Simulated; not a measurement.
# Th2TeN2, RPBE: a self-consistent calculation at fixed positions

Program: an electronic-structure code (development build), plane waves with its own PAW datasets. The cell is strained, with displaced atoms. It was generated, and needn't be a real material.

## Input

Lengths are in Å, energies in eV and positions fractional. Keys for the starting density, mixing and convergence are left out.

```yaml
crystal:
  lattice:
    - [0.048677, 3.995116, 0.019807]
    - [4.15651, 0.048677, -0.082348]
    - [2.23348, 1.990415, -6.409264]
  atoms:
    - { symbol: Th, position: [0.357783, 0.367789, 0.287689] }
    - { symbol: Th, position: [0.625425, 0.692939, 0.708674] }
    - { symbol: Te, position: [0.02594, 0.015516, 0.98604] }
    - { symbol: "N", position: [0.187336, 0.794009, 0.525076] }
    - { symbol: "N", position: [0.797993, 0.233711, 0.457161] }
kpoints:
  mp_grid: { grid: [5, 5, 3], shift: [0.0, 0.5, 0.0] }
magnetization:
  spin_polarized: false
scf:
  occupations: { method: fermi_dirac }
  lower_state_search: "off"
hamiltonian:
  pseudopotentials: { kind: paw }
  xc: rpbe
basis:
  ecutwfc: 420
```

## Result

- Free energy: -34270.3069 eV per cell, -6854.0614 eV per atom (its zero depends on the PAW datasets)
- Energy extrapolated to zero smearing: -34270.3042 eV per cell
- Valence electrons: 50
- k-points at the start of the run: 38
- Spin: not polarised

Electrons near each atom are the smooth valence density's integral over a sphere (radii in Å: Th 1.40, Te 1.40, N 1.02). The spheres may overlap, only waves up to 11 Å⁻¹ are summed, and the values aren't ionic charges.

| Atom | Electrons |
|---|---|
| Th 1 | 8.72 |
| Th 2 | 8.73 |
| Te 3 | 14.28 |
| N 4 | 4.91 |
| N 5 | 4.95 |

Long-wave Fourier components of the smooth valence density, as its integral over the cell times exp(-iG·r), in electrons:

| h k l | d, Å | Re | Im |
|---|---|---|---|
| 0 0 1 | 6.374 | 0.17 | 0.66 |
| 0 1 1 | 3.997 | -0.04 | 1.53 |
| 0 1 0 | 3.902 | 6.93 | -0.06 |
| 1 0 0 | 3.823 | 6.38 | -2.14 |
| 1 0 1 | 3.800 | 3.88 | -1.39 |
| 0 0 2 | 3.187 | 8.82 | 2.32 |
| 0 1 2 | 3.032 | 20.5 | -0.30 |
| 1 0 -1 | 2.926 | 11.8 | -1.99 |
| 1 1 1 | 2.914 | 9.41 | -2.61 |
| 0 1 -1 | 2.912 | 16.1 | -3.12 |
| 1 0 2 | 2.895 | 15.3 | 0.52 |
| 1 -1 0 | 2.845 | 9.79 | 0.29 |
| 1 1 2 | 2.671 | 13.3 | -0.14 |
| 1 -1 -1 | 2.632 | 12.4 | -1.00 |

This state isn't known to be the ground state.
